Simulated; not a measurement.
# IrScBa2O6, PBE: a self-consistent calculation at fixed positions

Program: an electronic-structure code (development build), plane waves with its own PAW datasets. The cell is a known structure type with other elements put in, at an estimated volume. It was generated, and needn't be a real material.

## Input

Lengths are in Å, energies in eV and positions fractional. Keys for the starting density, mixing and convergence are left out.

```yaml
crystal:
  lattice:
    - [0.0, 4.04391689, 4.04391689]
    - [4.04391689, 0.0, 4.04391689]
    - [4.04391689, 4.04391689, 0.0]
  atoms:
    - { symbol: Ir, position: [0.0, 0.0, 0.0], spin: 4.0 }
    - { symbol: Sc, position: [0.5, 0.5, 0.5] }
    - { symbol: Ba, position: [0.25, 0.25, 0.25] }
    - { symbol: Ba, position: [0.75, 0.75, 0.75] }
    - { symbol: O, position: [0.762122103, 0.237877897, 0.237877897] }
    - { symbol: O, position: [0.237877897, 0.762122103, 0.762122103] }
    - { symbol: O, position: [0.237877897, 0.762122103, 0.237877897] }
    - { symbol: O, position: [0.762122103, 0.237877897, 0.762122103] }
    - { symbol: O, position: [0.237877897, 0.237877897, 0.762122103] }
    - { symbol: O, position: [0.762122103, 0.762122103, 0.237877897] }
kpoints:
  mp_grid: { grid: [4, 4, 4], shift: [0.0, 0.0, 0.0] }
magnetization:
  spin_polarized: true
scf:
  occupations: { method: fermi_dirac, width: 0.0121 }
hamiltonian:
  pseudopotentials: { kind: paw }
  xc: pbe
basis:
  ecutwfc: 420
```

## Result

- Free energy: -29383.5063 eV per cell, -2938.3506 eV per atom (its zero depends on the PAW datasets)
- Energy extrapolated to zero smearing: -29383.5051 eV per cell
- Valence electrons: 84
- k-points at the start of the run: 8
- Spin: collinear
- Total spin moment of the cell: about 2.0 μB

Electrons near each atom are the smooth valence density's integral over a sphere (radii in Å: Ir 1.40, Sc 1.40, Ba 1.40, O 0.95). The spheres may overlap, only waves up to 11 Å⁻¹ are summed, and the values aren't ionic charges. The spin moments are the program's own, from other spheres that don't overlap.

| Atom | Electrons | Spin moment, μB |
|---|---|---|
| Ir 1 | 17.02 | 0.78 |
| Sc 2 | 10.01 | -0.02 |
| Ba 3 | 7.43 | 0.01 |
| Ba 4 | 7.43 | 0.01 |
| O 5 | 5.74 | 0.12 |
| O 6 | 5.74 | 0.12 |
| O 7 | 5.74 | 0.12 |
| O 8 | 5.74 | 0.12 |
| O 9 | 5.74 | 0.12 |
| O 10 | 5.74 | 0.12 |

Long-wave Fourier components of the smooth valence density, as its integral over the cell times exp(-iG·r), in electrons:

| h k l | d, Å | Re | Im |
|---|---|---|---|
| 0 0 1 | 4.670 | 7.22 | 0.00 |
| 0 1 0 | 4.670 | 7.22 | 0.00 |
| 1 0 0 | 4.670 | 7.22 | 0.00 |
| 1 1 1 | 4.670 | 7.22 | 0.00 |
| 0 1 1 | 4.044 | 19.7 | 0.00 |
| 1 0 1 | 4.044 | 19.7 | 0.00 |
| 1 1 0 | 4.044 | 19.7 | 0.00 |
| 0 1 -1 | 2.860 | 13.0 | 0.00 |
| 1 0 -1 | 2.860 | 13.0 | 0.00 |
| 1 1 2 | 2.860 | 13.0 | 0.00 |
| 1 2 1 | 2.860 | 13.0 | 0.00 |
| 1 -1 0 | 2.860 | 13.0 | 0.00 |
| 2 1 1 | 2.860 | 13.0 | 0.00 |
| 0 1 2 | 2.439 | 1.98 | 0.00 |

This state isn't known to be the ground state.
